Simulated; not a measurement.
# SeY, PBE: a self-consistent calculation at fixed positions

Program: an electronic-structure code (development build), plane waves with its own PAW datasets. The cell matches entry 1527462 of the Crystallography Open Database, at 0.982 times its volume per atom.

## Input

Lengths are in Å, energies in eV and positions fractional. Keys for the starting density, mixing and convergence are left out.

```yaml
crystal:
  lattice:
    - [0.0, 2.85719, 2.85719]
    - [2.85719, 0.0, 2.85719]
    - [2.85719, 2.85719, 0.0]
  atoms:
    - { symbol: Se, position: [0.0, 0.0, 0.0] }
    - { symbol: "Y", position: [0.5, 0.5, 0.5] }
kpoints:
  mp_grid: { grid: [6, 6, 6], shift: [0.0, 0.0, 0.0] }
magnetization:
  spin_polarized: false
scf:
  occupations: { method: cold, width: 0.1368 }
  lower_state_search: "off"
hamiltonian:
  pseudopotentials: { kind: paw }
  xc: pbe
basis:
  ecutwfc: 420
```

## Result

- Free energy: -9321.3179 eV per cell, -4660.6590 eV per atom (its zero depends on the PAW datasets)
- Energy extrapolated to zero smearing: -9321.3189 eV per cell
- Valence electrons: 27
- k-points at the start of the run: 16
- Spin: not polarised

Electrons near each atom are the smooth valence density's integral over a sphere (radii in Å: Se 1.40, Y 1.40). The spheres may overlap, only waves up to 11 Å⁻¹ are summed, and the values aren't ionic charges.

| Atom | Electrons |
|---|---|
| Se 1 | 15.27 |
| Y 2 | 8.90 |

Long-wave Fourier components of the smooth valence density, as its integral over the cell times exp(-iG·r), in electrons:

| h k l | d, Å | Re | Im |
|---|---|---|---|
| 0 1 0 | 3.299 | 5.77 | 0.00 |
| 1 0 0 | 3.299 | 5.77 | 0.00 |
| 1 1 1 | 3.299 | 5.77 | 0.00 |
| 0 0 1 | 3.299 | 5.77 | 0.00 |
| 0 1 1 | 2.857 | 15.5 | 0.00 |
| 1 0 1 | 2.857 | 15.5 | 0.00 |
| 1 1 0 | 2.857 | 15.5 | 0.00 |
| 1 1 2 | 2.020 | 10.7 | 0.00 |
| 1 2 1 | 2.020 | 10.7 | 0.00 |
| 1 -1 0 | 2.020 | 10.7 | 0.00 |
| 2 1 1 | 2.020 | 10.7 | 0.00 |
| 0 1 -1 | 2.020 | 10.7 | 0.00 |
| 1 0 -1 | 2.020 | 10.7 | 0.00 |
| 1 2 2 | 1.723 | 4.59 | 0.00 |

This state isn't known to be the ground state.
